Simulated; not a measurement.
# LuKP2, a composed functional: a self-consistent calculation at fixed positions

Program: an electronic-structure code (development build), plane waves with its own PAW datasets. The cell is a known structure type with other elements put in, at an estimated volume. It was generated, and needn't be a real material.

## Input

Lengths are in Å, energies in eV and positions fractional. Keys for the starting density, mixing and convergence are left out.

```yaml
crystal:
  lattice:
    - [3.898138, 0.0, 0.0]
    - [-1.949069, 3.375892, 0.0]
    - [-1.949069, 1.125297, 7.196433]
  atoms:
    - { symbol: Lu, position: [0.5, 0.5, 0.5] }
    - { symbol: K, position: [0.0, 0.0, 0.0] }
    - { symbol: P, position: [0.23369, 0.76631, 0.70107] }
    - { symbol: P, position: [0.76631, 0.23369, 0.29893] }
kpoints:
  mp_grid: { grid: [3, 3, 2], shift: [0, 0, 0] }
magnetization:
  spin_polarized: false
scf:
  occupations: { method: methfessel_paxton, width: 0.103 }
hamiltonian:
  pseudopotentials: { kind: paw }
  xc: { preset: r2scan0, exx: 0.261 }
basis:
  ecutwfc: 500
```

## Result

The hybrid ran on the mesh above. Its free energy and density were then corrected to a 5×5×3 mesh, by adding the change that an r2SCAN run showed between the two meshes.

- Free energy: -17800.9447 eV per cell, -4450.2362 eV per atom (its zero depends on the PAW datasets)
- Valence electrons: 44
- k-points at the start of the run: 8
- Spin: not polarised

Electrons near each atom are the smooth valence density's integral over a sphere (radii in Å: Lu 1.40, K 1.40, P 1.39). The spheres may overlap, only waves up to 11 Å⁻¹ are summed, and the values aren't ionic charges.

| Atom | Electrons |
|---|---|
| Lu 1 | 23.04 |
| K 2 | 7.92 |
| P 3 | 4.46 |
| P 4 | 4.46 |

Long-wave Fourier components of the smooth valence density, as its integral over the cell times exp(-iG·r), in electrons:

| h k l | d, Å | Re | Im |
|---|---|---|---|
| 0 0 1 | 7.196 | -17.8 | 0.00 |
| 0 0 2 | 3.598 | 20.5 | 0.00 |
| 0 1 0 | 3.335 | -12.2 | 0.00 |
| 1 0 0 | 3.335 | -12.2 | 0.00 |
| 1 -1 -1 | 3.335 | -12.2 | 0.00 |
| 0 1 1 | 3.222 | 19.2 | 0.00 |
| 1 -1 0 | 3.222 | 19.2 | 0.00 |
| 1 0 -1 | 3.222 | 19.2 | 0.00 |
| 0 1 -1 | 2.862 | 24.5 | 0.00 |
| 1 0 1 | 2.862 | 24.5 | 0.00 |
| 1 -1 -2 | 2.862 | 24.4 | 0.00 |
| 0 1 2 | 2.659 | -10.1 | 0.00 |
| 1 0 -2 | 2.659 | -10.1 | 0.00 |
| 1 -1 1 | 2.659 | -10.2 | 0.00 |

This state isn't known to be the ground state.
